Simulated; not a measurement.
# SnMn6N2Pd, r2SCAN: a self-consistent calculation at fixed positions

Program: an electronic-structure code (development build), plane waves with its own PAW datasets. The cell is a stack of two films. It was generated, and needn't be a real material.

## Input

Lengths are in Å, energies in eV and positions fractional. Keys for the starting density, mixing and convergence are left out.

```yaml
crystal:
  lattice:
    - [4.084099, -0.005478, 0.00444]
    - [-0.005478, 4.092439, 0.01335]
    - [0.009572, 0.028785, 8.768227]
  atoms:
    - { symbol: Sn, position: [0.527391, 0.047064, 0.120872] }
    - { symbol: Mn, position: [0.543724, 0.603771, 0.370489], spin: 4.5 }
    - { symbol: Mn, position: [0.987144, 0.09266, 0.362294], spin: 4.5 }
    - { symbol: Mn, position: [0.952725, 0.54401, 0.10454], spin: 4.5 }
    - { symbol: "N", position: [0.969955, 0.621592, 0.378645] }
    - { symbol: Pd, position: [0.754855, 0.015193, 0.890974], spin: 1.0 }
    - { symbol: Mn, position: [0.19592, 0.051643, 0.642344], spin: 4.5 }
    - { symbol: Mn, position: [0.233431, 0.570677, 0.858521], spin: 4.5 }
    - { symbol: Mn, position: [0.715401, 0.529403, 0.677243], spin: 4.5 }
    - { symbol: "N", position: [0.260721, 0.57672, 0.654497] }
kpoints:
  mp_grid: { grid: [5, 5, 2], shift: [0.0, 0.0, 0.5] }
magnetization:
  spin_polarized: true
scf:
  occupations: { method: fermi_dirac }
hamiltonian:
  pseudopotentials: { kind: paw }
  xc: r2scan
basis:
  ecutwfc: 500
```

## Result

- Free energy: -37217.5397 eV per cell, -3721.7540 eV per atom (its zero depends on the PAW datasets)
- Energy extrapolated to zero smearing: -37217.4596 eV per cell
- Valence electrons: 132
- k-points at the start of the run: 25
- Spin: collinear
- Total spin moment of the cell: about 0.1 μB

Electrons near each atom are the smooth valence density's integral over a sphere (radii in Å: Sn 1.40, Mn 1.40, N 1.02, Pd 1.40). The spheres may overlap, only waves up to 11 Å⁻¹ are summed, and the values aren't ionic charges. The spin moments are the program's own, from other spheres that don't overlap.

| Atom | Electrons | Spin moment, μB |
|---|---|---|
| Sn 1 | 12.69 | -0.02 |
| Mn 2 | 14.75 | -2.94 |
| Mn 3 | 14.49 | 3.20 |
| Mn 4 | 14.22 | 3.75 |
| N 5 | 5.01 | -0.03 |
| Pd 6 | 17.64 | -0.05 |
| Mn 7 | 14.38 | -3.39 |
| Mn 8 | 14.83 | -2.95 |
| Mn 9 | 14.58 | 3.21 |
| N 10 | 5.12 | 0.01 |

Long-wave Fourier components of the smooth valence density, as its integral over the cell times exp(-iG·r), in electrons:

| h k l | d, Å | Re | Im |
|---|---|---|---|
| 0 0 1 | 8.768 | 2.53 | 7.56 |
| 0 0 2 | 4.384 | -10.1 | 6.92 |
| 0 1 0 | 4.092 | -5.16 | 7.96 |
| 1 0 0 | 4.084 | 8.77 | 8.83 |
| 0 1 1 | 3.718 | 2.38 | -2.12 |
| 1 0 1 | 3.705 | 7.91 | 5.94 |
| 1 0 -1 | 3.699 | -9.50 | 9.58 |
| 0 1 -1 | 3.699 | 5.27 | 2.73 |
| 0 1 2 | 3.001 | 0.06 | 2.33 |
| 1 0 2 | 2.992 | -4.21 | 4.28 |
| 1 0 -2 | 2.985 | 7.85 | 0.10 |
| 0 1 -2 | 2.982 | 12.4 | -4.14 |
| 0 0 3 | 2.923 | 17.5 | -11.8 |
| 1 -1 0 | 2.895 | 1.92 | 6.49 |

This state isn't known to be the ground state.
